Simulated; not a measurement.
# Tl4Sm2Au2, r2SCAN: a self-consistent calculation at fixed positions

Program: an electronic-structure code (development build), plane waves with its own PAW datasets. The cell is a known structure type with other elements put in, at an estimated volume. It was generated, and needn't be a real material.

## Input

Lengths are in Å, energies in eV and positions fractional. Keys for the starting density, mixing and convergence are left out.

```yaml
crystal:
  lattice:
    - [4.559753, 0.0, 0.0]
    - [0.0, 4.559753, 0.0]
    - [0.0, 0.0, 9.663822]
  atoms:
    - { symbol: Tl, position: [0.25, 0.25, 0.8153] }
    - { symbol: Tl, position: [0.75, 0.75, 0.1847] }
    - { symbol: Sm, position: [0.75, 0.75, 0.7635] }
    - { symbol: Sm, position: [0.25, 0.25, 0.2365] }
    - { symbol: Tl, position: [0.75, 0.25, 0.5] }
    - { symbol: Tl, position: [0.25, 0.75, 0.5] }
    - { symbol: Au, position: [0.75, 0.25, 0.0] }
    - { symbol: Au, position: [0.25, 0.75, 0.0] }
kpoints:
  mp_grid: { grid: [4, 4, 2], shift: [0.0, 0.0, 0.5] }
magnetization:
  spin_polarized: false
scf:
  occupations: { method: cold, width: 0.1069 }
hamiltonian:
  pseudopotentials: { kind: paw }
  xc: r2scan
basis:
  ecutwfc: 500
```

## Result

- Free energy: -88670.3362 eV per cell, -11083.7920 eV per atom (its zero depends on the PAW datasets)
- Energy extrapolated to zero smearing: -88670.3652 eV per cell
- Valence electrons: 122
- k-points at the start of the run: 16 (the crystal's symmetry wasn't imposed)
- Spin: not polarised

Electrons near each atom are the smooth valence density's integral over a sphere (radii in Å: Tl 1.40, Sm 1.40, Au 1.40). The spheres may overlap, only waves up to 11 Å⁻¹ are summed, and the values aren't ionic charges.

| Atom | Electrons |
|---|---|
| Tl 1 | 11.43 |
| Tl 2 | 11.43 |
| Sm 3 | 13.68 |
| Sm 4 | 13.68 |
| Tl 5 | 11.33 |
| Tl 6 | 11.33 |
| Au 7 | 17.92 |
| Au 8 | 17.92 |

Long-wave Fourier components of the smooth valence density, as its integral over the cell times exp(-iG·r), in electrons:

| h k l | d, Å | Re | Im |
|---|---|---|---|
| 0 0 1 | 9.664 | 24.1 | 0.00 |
| 0 0 2 | 4.832 | 13.6 | 0.00 |
| 0 1 1 | 4.124 | -5.39 | 0.00 |
| 0 1 -1 | 4.124 | 5.39 | 0.00 |
| 1 0 1 | 4.124 | -5.40 | 0.00 |
| 1 0 -1 | 4.124 | 5.40 | 0.00 |
| 0 1 2 | 3.316 | 7.88 | 0.00 |
| 0 1 -2 | 3.316 | -7.88 | 0.00 |
| 1 0 2 | 3.316 | 7.90 | 0.00 |
| 1 0 -2 | 3.316 | -7.90 | 0.00 |
| 1 1 0 | 3.224 | 6.55 | 0.00 |
| 1 -1 0 | 3.224 | -6.55 | 0.00 |
| 0 0 3 | 3.221 | -8.72 | 0.00 |
| 1 1 1 | 3.058 | 2.71 | 0.00 |

This state isn't known to be the ground state.
